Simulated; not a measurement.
# CoAgF3, PBE with spin-orbit coupling: a self-consistent calculation at fixed positions

Program: an electronic-structure code (development build), plane waves with its own PAW datasets. The cell is a known structure type with other elements put in, at an estimated volume. It was generated, and needn't be a real material.

## Input

Lengths are in Å, energies in eV and positions fractional. Keys for the starting density, mixing and convergence are left out.

```yaml
crystal:
  lattice:
    - [3.811981, 0.0, 0.0]
    - [0.0, 3.811981, 0.0]
    - [0.0, 0.0, 3.811981]
  atoms:
    - { symbol: Co, position: [0.5, 0.5, 0.5], spin: 3, spin_axis: [1.0, 0.0, 0.0] }
    - { symbol: Ag, position: [0.0, 0.0, 0.0] }
    - { symbol: F, position: [0.5, 0.5, 0.0] }
    - { symbol: F, position: [0.0, 0.5, 0.5] }
    - { symbol: F, position: [0.5, 0.0, 0.5] }
kpoints:
  mp_grid: { grid: [5, 5, 5], shift: [0.0, 0.0, 0.0] }
magnetization:
  noncollinear: true
  spin_orbit: true
scf:
  occupations: { method: cold, width: 0.0921 }
hamiltonian:
  pseudopotentials: { kind: paw_fr }
  xc: pbe
basis:
  ecutwfc: 420
```

## Result

- Free energy: -15142.1151 eV per cell, -3028.4230 eV per atom (its zero depends on the PAW datasets)
- Energy extrapolated to zero smearing: -15142.1154 eV per cell
- Valence electrons: 57
- k-points at the start of the run: 18
- Spin: spinor wavefunctions
- Total spin moment of the cell: about (2.2, 0.0, 0.0) μB

Electrons near each atom are the smooth valence density's integral over a sphere (radii in Å: Co 1.39, Ag 1.40, F 0.96). The spheres may overlap, only waves up to 11 Å⁻¹ are summed, and the values aren't ionic charges. The spin moments are the program's own, under a smooth weight round each atom that overlaps its neighbours', so an atom can show some of a neighbour's spin and they needn't add up to the total.

| Atom | Electrons | Spin moment (x, y, z), μB |
|---|---|---|
| Co 1 | 17.54 | 1.97, 0.00, 0.00 |
| Ag 2 | 17.78 | 0.00, 0.00, 0.00 |
| F 3 | 6.75 | 0.25, 0.00, 0.00 |
| F 4 | 6.75 | 0.25, 0.00, 0.00 |
| F 5 | 6.75 | 0.25, 0.00, 0.00 |

Long-wave Fourier components of the smooth valence density, as its integral over the cell times exp(-iG·r), in electrons:

| h k l | d, Å | Re | Im |
|---|---|---|---|
| 0 0 1 | 3.812 | -5.23 | 0.00 |
| 0 1 0 | 3.812 | -5.23 | 0.00 |
| 1 0 0 | 3.812 | -5.23 | 0.00 |
| 0 1 1 | 2.696 | 18.4 | 0.00 |
| 0 1 -1 | 2.696 | 18.4 | 0.00 |
| 1 0 1 | 2.696 | 18.4 | 0.00 |
| 1 0 -1 | 2.696 | 18.4 | 0.00 |
| 1 1 0 | 2.696 | 18.4 | 0.00 |
| 1 -1 0 | 2.696 | 18.4 | 0.00 |
| 1 1 1 | 2.201 | 12.4 | 0.00 |
| 1 1 -1 | 2.201 | 12.4 | 0.00 |
| 1 -1 1 | 2.201 | 12.4 | 0.00 |
| 1 -1 -1 | 2.201 | 12.4 | 0.00 |
| 0 0 2 | 1.906 | 28.5 | 0.00 |

This state isn't known to be the ground state.
